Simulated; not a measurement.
# Se4CuCdMn2, PBE +U: a self-consistent calculation at fixed positions

Program: an electronic-structure code (development build), plane waves with its own PAW datasets. The cell is a known structure type with other elements put in, at an estimated volume. It was generated, and needn't be a real material.

## Input

Lengths are in Å, energies in eV and positions fractional. Keys for the starting density, mixing and convergence are left out.

```yaml
crystal:
  lattice:
    - [0.0, 5.674915, 0.0]
    - [5.674915, 0.0, 0.0]
    - [2.837457, 2.837457, -5.546751]
  atoms:
    - { symbol: Se, position: [0.39975, 0.39975, 0.7247] }
    - { symbol: Se, position: [0.60025, 0.12445, 0.2753] }
    - { symbol: Se, position: [0.87555, 0.87555, 0.7247] }
    - { symbol: Se, position: [0.12445, 0.60025, 0.2753] }
    - { symbol: Cu, position: [0.5, 0.5, 0.0] }
    - { symbol: Cd, position: [0.0, 0.0, 0.0] }
    - { symbol: Mn, position: [0.75, 0.25, 0.5] }
    - { symbol: Mn, position: [0.25, 0.75, 0.5] }
kpoints:
  mp_grid: { grid: [4, 4, 3], shift: [0.5, 0.5, 0.0] }
magnetization:
  spin_polarized: true
  magnetic_field: -211.6
scf:
  occupations: { method: fermi_dirac, width: 0.0256 }
hamiltonian:
  pseudopotentials: { kind: paw }
  xc: pbe
  hubbard:
    projectors: all-electron-ortho-atomic
    sites:
      - { species: Cu, l: d, u_eff: 2.6 }
      - { species: Mn, l: d, u_eff: 2.23 }
basis:
  ecutwfc: 420
```

## Result

- Free energy: -44554.4170 eV per cell, -5569.3021 eV per atom (its zero depends on the PAW datasets)
- Energy extrapolated to zero smearing: -44554.4131 eV per cell
- Valence electrons: 133
- k-points at the start of the run: 16
- Spin: collinear
- Total spin moment of the cell: about -9.0 μB

Electrons near each atom are the smooth valence density's integral over a sphere (radii in Å: Se 1.40, Cu 1.40, Cd 1.40, Mn 1.40). The spheres may overlap, only waves up to 11 Å⁻¹ are summed, and the values aren't ionic charges. The spin moments are the program's own, from other spheres that don't overlap.

| Atom | Electrons | Spin moment, μB |
|---|---|---|
| Se 1 | 15.26 | 0.03 |
| Se 2 | 15.26 | 0.03 |
| Se 3 | 15.26 | 0.02 |
| Se 4 | 15.26 | 0.03 |
| Cu 5 | 18.55 | 0.04 |
| Cd 6 | 18.80 | -0.03 |
| Mn 7 | 14.40 | -3.94 |
| Mn 8 | 14.40 | -3.94 |

Long-wave Fourier components of the smooth valence density, as its integral over the cell times exp(-iG·r), in electrons:

| h k l | d, Å | Re | Im |
|---|---|---|---|
| 0 0 1 | 5.547 | -0.36 | 0.00 |
| 0 1 0 | 5.052 | -2.80 | 0.00 |
| 1 0 0 | 5.052 | -2.80 | 0.00 |
| 0 1 1 | 5.052 | -2.80 | 0.00 |
| 1 0 1 | 5.052 | -2.80 | 0.00 |
| 1 1 1 | 4.013 | 8.47 | 0.00 |
| 1 -1 0 | 4.013 | 8.46 | 0.00 |
| 1 1 0 | 3.251 | 50.7 | 45.0 |
| 1 -1 1 | 3.251 | 50.7 | 45.0 |
| 1 -1 -1 | 3.251 | 50.7 | -45.0 |
| 1 1 2 | 3.251 | 50.7 | -45.0 |
| 0 1 2 | 3.098 | 1.81 | 0.00 |
| 0 1 -1 | 3.098 | 1.81 | 0.00 |
| 1 0 2 | 3.098 | 1.81 | 0.00 |

This state isn't known to be the ground state.
